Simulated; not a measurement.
# Co2Se2, revPBE0: a self-consistent calculation at fixed positions

Program: an electronic-structure code (development build), plane waves with its own PAW datasets. The cell is a known structure type with other elements put in, at an estimated volume. It was generated, and needn't be a real material.

## Input

Lengths are in Å, energies in eV and positions fractional. Keys for the starting density, mixing and convergence are left out.

```yaml
crystal:
  lattice:
    - [4.033677, 0.0, 0.0]
    - [-2.016838, 3.493269, 0.0]
    - [0.0, 0.0, 6.525304]
  atoms:
    - { symbol: Co, position: [0.33333, 0.66667, 0.0], spin: 3.0 }
    - { symbol: Co, position: [0.66666, 0.33333, 0.5], spin: -3.0 }
    - { symbol: Se, position: [0.33333, 0.66667, 0.385], spin: 0.0 }
    - { symbol: Se, position: [0.66666, 0.33333, 0.885], spin: 0.0 }
kpoints:
  mp_grid: { grid: [5, 5, 3], shift: [0, 0, 0] }
magnetization:
  spin_polarized: true
scf:
  occupations: { method: cold, width: 0.0103 }
hamiltonian:
  pseudopotentials: { kind: paw }
  xc: revpbe0
basis:
  ecutwfc: 420
```

## Result

- Free energy: -21204.3095 eV per cell, -5301.0774 eV per atom (its zero depends on the PAW datasets)
- Energy extrapolated to zero smearing: -21204.3095 eV per cell
- Valence electrons: 66
- k-points at the start of the run: 12
- Spin: collinear
- Total spin moment of the cell: about 0.0 μB

Electrons near each atom are the smooth valence density's integral over a sphere (radii in Å: Co 1.39, Se 1.40). The spheres may overlap, only waves up to 11 Å⁻¹ are summed, and the values aren't ionic charges. The spin moments are the program's own, from other spheres that don't overlap.

| Atom | Electrons | Spin moment, μB |
|---|---|---|
| Co 1 | 16.14 | 2.59 |
| Co 2 | 16.14 | -2.59 |
| Se 3 | 15.21 | -0.05 |
| Se 4 | 15.21 | 0.05 |

Long-wave Fourier components of the smooth valence density, as the integral over the cell of the density times exp(-iG·r), in electrons:

| h k l | d, Å | Re | Im |
|---|---|---|---|
| 0 1 0 | 3.493 | -25.3 | 0.00 |
| 1 0 0 | 3.493 | -25.3 | 0.00 |
| 1 -1 0 | 3.493 | -25.3 | 0.00 |
| 0 0 2 | 3.263 | 28.7 | 22.9 |
| 0 1 1 | 3.080 | 12.7 | 7.39 |
| 0 1 -1 | 3.080 | -12.7 | 7.39 |
| 1 0 1 | 3.080 | -12.7 | -7.39 |
| 1 0 -1 | 3.080 | 12.7 | -7.39 |
| 1 -1 1 | 3.080 | 12.7 | 7.39 |
| 1 -1 -1 | 3.080 | -12.7 | 7.39 |
| 0 1 2 | 2.384 | -12.1 | -9.04 |
| 0 1 -2 | 2.384 | -12.1 | 9.04 |
| 1 0 2 | 2.384 | -12.1 | -9.04 |
| 1 0 -2 | 2.384 | -12.1 | 9.04 |

This state isn't known to be the ground state.
